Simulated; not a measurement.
# Pr3NSn, a composed functional: a self-consistent calculation at fixed positions

Program: an electronic-structure code (development build), plane waves with its own PAW datasets. The cell is a known structure type with other elements put in, at an estimated volume. It was generated, and needn't be a real material.

## Input

Lengths are in Å, energies in eV and positions fractional. Keys for the starting density, mixing and convergence are left out.

```yaml
crystal:
  lattice:
    - [4.906703, 0.0, 0.0]
    - [0.0, 4.906703, 0.0]
    - [0.0, 0.0, 4.906703]
  atoms:
    - { symbol: Pr, position: [0.5, 0.5, 0.0] }
    - { symbol: Pr, position: [0.0, 0.5, 0.5] }
    - { symbol: Pr, position: [0.5, 0.0, 0.5] }
    - { symbol: "N", position: [0.5, 0.5, 0.5] }
    - { symbol: Sn, position: [0.0, 0.0, 0.0] }
kpoints:
  mp_grid: { grid: [4, 4, 4], shift: [0.0, 0.0, 0.0] }
magnetization:
  spin_polarized: false
scf:
  occupations: { method: fermi_dirac }
  lower_state_search: "off"
hamiltonian:
  pseudopotentials: { kind: paw }
  xc: { exchange: rpw86, correlation: pbe }
basis:
  ecutwfc: 420
```

## Result

- Free energy: -27445.4677 eV per cell, -5489.0935 eV per atom (its zero depends on the PAW datasets)
- Energy extrapolated to zero smearing: -27444.9844 eV per cell
- Valence electrons: 58
- k-points at the start of the run: 10
- Spin: not polarised

Electrons near each atom are the smooth valence density's integral over a sphere (radii in Å: Pr 1.40, N 1.02, Sn 1.40). The spheres may overlap, only waves up to 11 Å⁻¹ are summed, and the values aren't ionic charges.

| Atom | Electrons |
|---|---|
| Pr 1 | 10.54 |
| Pr 2 | 10.54 |
| Pr 3 | 10.54 |
| N 4 | 4.88 |
| Sn 5 | 12.33 |

Long-wave Fourier components of the smooth valence density, as its integral over the cell times exp(-iG·r), in electrons:

| h k l | d, Å | Re | Im |
|---|---|---|---|
| 0 0 1 | 4.907 | -2.37 | 0.00 |
| 0 1 0 | 4.907 | -2.37 | 0.00 |
| 1 0 0 | 4.907 | -2.37 | 0.00 |
| 0 1 1 | 3.470 | 6.35 | 0.00 |
| 0 1 -1 | 3.470 | 6.35 | 0.00 |
| 1 0 1 | 3.470 | 6.35 | 0.00 |
| 1 0 -1 | 3.470 | 6.35 | 0.00 |
| 1 1 0 | 3.470 | 6.35 | 0.00 |
| 1 -1 0 | 3.470 | 6.35 | 0.00 |
| 1 1 1 | 2.833 | 19.8 | 0.00 |
| 1 1 -1 | 2.833 | 19.8 | 0.00 |
| 1 -1 1 | 2.833 | 19.8 | 0.00 |
| 1 -1 -1 | 2.833 | 19.8 | 0.00 |
| 0 0 2 | 2.453 | 21.4 | 0.00 |

This state isn't known to be the ground state.
